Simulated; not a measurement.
# Sr4Fe2F2O6, PBE: a self-consistent calculation at fixed positions

Program: an electronic-structure code (development build), plane waves with its own PAW datasets. The cell is disordered. It was generated, and needn't be a real material.

## Input

Lengths are in Å, energies in eV and positions fractional. Keys for the starting density, mixing and convergence are left out.

```yaml
crystal:
  lattice:
    - [5.894041, -0.908152, -0.45192]
    - [0.388166, 6.308965, -0.574336]
    - [0.967337, -0.089593, 5.778323]
  atoms:
    - { symbol: Sr, position: [0.508705, 0.836159, 0.781141] }
    - { symbol: Sr, position: [0.695889, 0.351589, 0.8043] }
    - { symbol: Sr, position: [0.299331, 0.221322, 0.220475] }
    - { symbol: Sr, position: [0.979747, 0.792617, 0.026335] }
    - { symbol: Fe, position: [0.22561, 0.187212, 0.72262] }
    - { symbol: Fe, position: [0.22749, 0.689225, 0.405732] }
    - { symbol: F, position: [0.804941, 0.607963, 0.505135] }
    - { symbol: F, position: [0.686795, 0.094933, 0.204187] }
    - { symbol: O, position: [0.905366, 0.008498, 0.695434] }
    - { symbol: O, position: [0.241074, 0.49191, 0.920065] }
    - { symbol: O, position: [0.906968, 0.377464, 0.17929] }
    - { symbol: O, position: [0.444704, 0.590845, 0.106696] }
    - { symbol: O, position: [0.032852, 0.413105, 0.517751] }
    - { symbol: O, position: [0.608343, 0.768398, 0.281628] }
kpoints:
  mp_grid: { grid: [3, 3, 3], shift: [0.0, 0.5, 0.5] }
magnetization:
  spin_polarized: false
scf:
  occupations: { method: fermi_dirac }
  lower_state_search: "off"
hamiltonian:
  pseudopotentials: { kind: paw }
  xc: pbe
basis:
  ecutwfc: 420
```

## Result

- Free energy: -28147.4129 eV per cell, -2010.5295 eV per atom (its zero depends on the PAW datasets)
- Energy extrapolated to zero smearing: -28147.0777 eV per cell
- Valence electrons: 122
- k-points at the start of the run: 14
- Spin: not polarised

Electrons near each atom are the smooth valence density's integral over a sphere (radii in Å: Sr 1.40, Fe 1.40, F 0.96, O 0.95). The spheres may overlap, only waves up to 11 Å⁻¹ are summed, and the values aren't ionic charges.

| Atom | Electrons |
|---|---|
| Sr 1 | 8.13 |
| Sr 2 | 8.11 |
| Sr 3 | 8.14 |
| Sr 4 | 8.09 |
| Fe 5 | 15.37 |
| Fe 6 | 15.21 |
| F 7 | 6.62 |
| F 8 | 6.61 |
| O 9 | 5.49 |
| O 10 | 5.51 |
| O 11 | 5.35 |
| O 12 | 5.51 |
| O 13 | 5.42 |
| O 14 | 5.39 |

Long-wave Fourier components of the smooth valence density, as its integral over the cell times exp(-iG·r), in electrons:

| h k l | d, Å | Re | Im |
|---|---|---|---|
| 0 1 0 | 6.300 | -9.45 | 1.77 |
| 1 0 0 | 5.939 | 4.57 | -13.7 |
| 0 0 1 | 5.813 | -3.01 | 0.67 |
| 1 -1 0 | 4.495 | -0.48 | 10.3 |
| 0 1 -1 | 4.472 | -10.3 | -15.3 |
| 1 0 1 | 4.339 | -4.44 | 9.11 |
| 1 1 0 | 4.167 | -7.67 | -1.13 |
| 0 1 1 | 4.098 | 17.4 | 1.69 |
| 1 0 -1 | 3.991 | -12.0 | 1.31 |
| 1 -1 1 | 3.794 | 13.8 | 16.9 |
| 1 1 1 | 3.388 | 15.5 | 1.49 |
| 1 1 -1 | 3.385 | -4.34 | 13.2 |
| 1 -1 -1 | 3.358 | 2.01 | -14.9 |
| 0 2 0 | 3.150 | -17.1 | -11.8 |

This state isn't known to be the ground state.
